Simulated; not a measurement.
# N8Gd4, r2SCAN: a self-consistent calculation at fixed positions

Program: an electronic-structure code (development build), plane waves with its own PAW datasets. The cell is a known structure type with other elements put in, at an estimated volume. It was generated, and needn't be a real material.

## Input

Lengths are in Å, energies in eV and positions fractional. Keys for the starting density, mixing and convergence are left out.

```yaml
crystal:
  lattice:
    - [4.991512, 0.0, 0.0]
    - [-2.495756, 4.322777, 0.0]
    - [0.0, 0.0, 8.293849]
  atoms:
    - { symbol: "N", position: [0.0, 0.0, 0.0] }
    - { symbol: "N", position: [0.0, 0.0, 0.5] }
    - { symbol: "N", position: [0.833, 0.666, 0.25] }
    - { symbol: "N", position: [0.167, 0.833, 0.75] }
    - { symbol: "N", position: [0.334, 0.167, 0.25] }
    - { symbol: "N", position: [0.167, 0.334, 0.75] }
    - { symbol: "N", position: [0.833, 0.167, 0.25] }
    - { symbol: "N", position: [0.666, 0.833, 0.75] }
    - { symbol: Gd, position: [0.3333, 0.6667, 0.063] }
    - { symbol: Gd, position: [0.6666, 0.3333, 0.563] }
    - { symbol: Gd, position: [0.3333, 0.6667, 0.437] }
    - { symbol: Gd, position: [0.6667, 0.3334, 0.937] }
kpoints:
  mp_grid: { grid: [4, 4, 2], shift: [0.0, 0.0, 0.5] }
magnetization:
  spin_polarized: false
scf:
  occupations: { method: fermi_dirac }
  lower_state_search: standard
hamiltonian:
  pseudopotentials: { kind: paw }
  xc: r2scan
basis:
  ecutwfc: 500
```

## Result

- Free energy: -40414.7748 eV per cell, -3367.8979 eV per atom (its zero depends on the PAW datasets)
- Energy extrapolated to zero smearing: -40414.5154 eV per cell
- Valence electrons: 112
- k-points at the start of the run: 10
- Spin: not polarised

Electrons near each atom are the smooth valence density's integral over a sphere (radii in Å: N 1.02, Gd 1.40). The spheres may overlap, only waves up to 11 Å⁻¹ are summed, and the values aren't ionic charges.

| Atom | Electrons |
|---|---|
| N 1 | 4.30 |
| N 2 | 4.30 |
| N 3 | 4.31 |
| N 4 | 4.31 |
| N 5 | 4.31 |
| N 6 | 4.31 |
| N 7 | 4.31 |
| N 8 | 4.31 |
| Gd 9 | 15.79 |
| Gd 10 | 15.79 |
| Gd 11 | 15.79 |
| Gd 12 | 15.79 |

Long-wave Fourier components of the smooth valence density, as its integral over the cell times exp(-iG·r), in electrons:

| h k l | d, Å | Re | Im |
|---|---|---|---|
| 0 1 0 | 4.323 | -14.3 | 0.00 |
| 1 0 0 | 4.323 | -14.3 | 0.00 |
| 1 -1 0 | 4.323 | -14.3 | -0.01 |
| 0 0 2 | 4.147 | 20.4 | 0.00 |
| 0 1 1 | 3.833 | 9.85 | 0.00 |
| 0 1 -1 | 3.833 | -9.86 | 0.01 |
| 1 0 1 | 3.833 | -9.85 | 0.00 |
| 1 0 -1 | 3.833 | 9.86 | 0.01 |
| 1 -1 1 | 3.833 | 9.86 | 0.01 |
| 1 -1 -1 | 3.833 | -9.86 | -0.01 |
| 0 1 2 | 2.993 | -11.3 | 0.00 |
| 0 1 -2 | 2.993 | -11.3 | 0.01 |
| 1 0 2 | 2.993 | -11.3 | 0.00 |
| 1 0 -2 | 2.993 | -11.3 | -0.01 |

This state isn't known to be the ground state.
